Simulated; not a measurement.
# PrSiAg2S4, revPBE: a self-consistent calculation at fixed positions

Program: an electronic-structure code (development build), plane waves with its own PAW datasets. The cell is a known structure type with other elements put in, at an estimated volume. It was generated, and needn't be a real material.

## Input

Lengths are in Å, energies in eV and positions fractional. Keys for the starting density, mixing and convergence are left out.

```yaml
crystal:
  lattice:
    - [0.0, 5.92013, 0.0]
    - [5.92013, 0.0, 0.0]
    - [2.960065, 2.960065, -5.651971]
  atoms:
    - { symbol: Pr, position: [0.0, 0.0, 0.0] }
    - { symbol: Si, position: [0.5, 0.5, 0.0] }
    - { symbol: Ag, position: [0.25, 0.75, 0.5] }
    - { symbol: Ag, position: [0.75, 0.25, 0.5] }
    - { symbol: S, position: [0.377, 0.377, 0.736] }
    - { symbol: S, position: [0.623, 0.113, 0.264] }
    - { symbol: S, position: [0.887, 0.887, 0.736] }
    - { symbol: S, position: [0.113, 0.623, 0.264] }
kpoints:
  mp_grid: { grid: [4, 4, 3], shift: [0.5, 0.5, 0.0] }
magnetization:
  spin_polarized: false
scf:
  occupations: { method: fermi_dirac }
  lower_state_search: "off"
hamiltonian:
  pseudopotentials: { kind: paw }
  xc: revpbe
basis:
  ecutwfc: 420
```

## Result

- Free energy: -26393.5805 eV per cell, -3299.1976 eV per atom (its zero depends on the PAW datasets)
- Energy extrapolated to zero smearing: -26393.3828 eV per cell
- Valence electrons: 79
- k-points at the start of the run: 16
- Spin: not polarised

Electrons near each atom are the smooth valence density's integral over a sphere (radii in Å: Pr 1.40, Si 1.40, Ag 1.40, S 1.32). The spheres may overlap, only waves up to 11 Å⁻¹ are summed, and the values aren't ionic charges.

| Atom | Electrons |
|---|---|
| Pr 1 | 10.65 |
| Si 2 | 2.76 |
| Ag 3 | 18.13 |
| Ag 4 | 18.13 |
| S 5 | 5.43 |
| S 6 | 5.43 |
| S 7 | 5.43 |
| S 8 | 5.43 |

Long-wave Fourier components of the smooth valence density, as its integral over the cell times exp(-iG·r), in electrons:

| h k l | d, Å | Re | Im |
|---|---|---|---|
| 0 0 1 | 5.652 | -22.6 | 0.00 |
| 0 1 0 | 5.244 | 7.37 | 0.00 |
| 0 1 1 | 5.244 | 7.37 | 0.00 |
| 1 0 0 | 5.244 | 7.37 | 0.00 |
| 1 0 1 | 5.244 | 7.37 | 0.00 |
| 1 1 1 | 4.186 | -20.4 | 0.00 |
| 1 -1 0 | 4.186 | -20.4 | 0.00 |
| 1 1 0 | 3.364 | 35.0 | 12.7 |
| 1 1 2 | 3.364 | 35.0 | -12.7 |
| 1 -1 1 | 3.364 | 35.0 | 12.7 |
| 1 -1 -1 | 3.364 | 35.0 | -12.7 |
| 0 1 2 | 3.179 | 4.68 | 0.00 |
| 0 1 -1 | 3.179 | 4.68 | 0.00 |
| 1 0 2 | 3.179 | 4.68 | 0.00 |

This state isn't known to be the ground state.
